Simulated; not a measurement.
# La2O3, PBE: a self-consistent calculation at fixed positions

Program: an electronic-structure code (development build), plane waves with its own PAW datasets. The cell matches entry 1010278 of the Crystallography Open Database, at 0.971 times its volume per atom.

## Input

Lengths are in Å, energies in eV and positions fractional. Keys for the starting density, mixing and convergence are left out.

```yaml
crystal:
  lattice:
    - [3.89115226, 0.0, 0.0]
    - [-1.94557613, 3.36983687, 0.0]
    - [0.0, 0.0, 6.05950428]
  atoms:
    - { symbol: La, position: [0.3333, 0.6667, 0.25] }
    - { symbol: La, position: [0.6667, 0.3333, 0.75] }
    - { symbol: O, position: [0.25, 0.25, 0.0] }
    - { symbol: O, position: [0.75, 0.0, 0.0] }
    - { symbol: O, position: [0.0, 0.75, 0.0] }
kpoints:
  mp_grid: { grid: [5, 5, 3], shift: [0.0, 0.0, 0.0] }
magnetization:
  spin_polarized: false
scf:
  occupations: { method: fermi_dirac }
  lower_state_search: "off"
hamiltonian:
  pseudopotentials: { kind: paw }
  xc: pbe
basis:
  ecutwfc: 420
```

## Result

- Free energy: -14196.5523 eV per cell, -2839.3105 eV per atom (its zero depends on the PAW datasets)
- Energy extrapolated to zero smearing: -14196.4716 eV per cell
- Valence electrons: 40
- k-points at the start of the run: 24
- Spin: not polarised

Electrons near each atom are the smooth valence density's integral over a sphere (radii in Å: La 1.40, O 0.95). The spheres may overlap, only waves up to 11 Å⁻¹ are summed, and the values aren't ionic charges.

| Atom | Electrons |
|---|---|
| La 1 | 8.72 |
| La 2 | 8.72 |
| O 3 | 5.81 |
| O 4 | 5.81 |
| O 5 | 5.81 |

Long-wave Fourier components of the smooth valence density, as its integral over the cell times exp(-iG·r), in electrons:

| h k l | d, Å | Re | Im |
|---|---|---|---|
| 0 0 1 | 6.059 | 16.8 | 0.00 |
| 0 1 0 | 3.370 | -0.26 | 0.00 |
| 1 0 0 | 3.370 | -0.26 | 0.00 |
| 1 -1 0 | 3.370 | -0.27 | 0.00 |
| 0 0 2 | 3.030 | 5.24 | 0.00 |
| 0 1 1 | 2.945 | 11.1 | 0.00 |
| 0 1 -1 | 2.945 | -2.76 | 0.00 |
| 1 0 1 | 2.945 | -2.76 | 0.00 |
| 1 0 -1 | 2.945 | 11.1 | 0.00 |
| 1 -1 1 | 2.945 | 11.1 | 0.00 |
| 1 -1 -1 | 2.945 | -2.75 | 0.00 |
| 0 1 2 | 2.253 | 5.44 | 0.00 |
| 0 1 -2 | 2.253 | 5.61 | 0.00 |
| 1 0 2 | 2.253 | 5.61 | 0.00 |

This state isn't known to be the ground state.
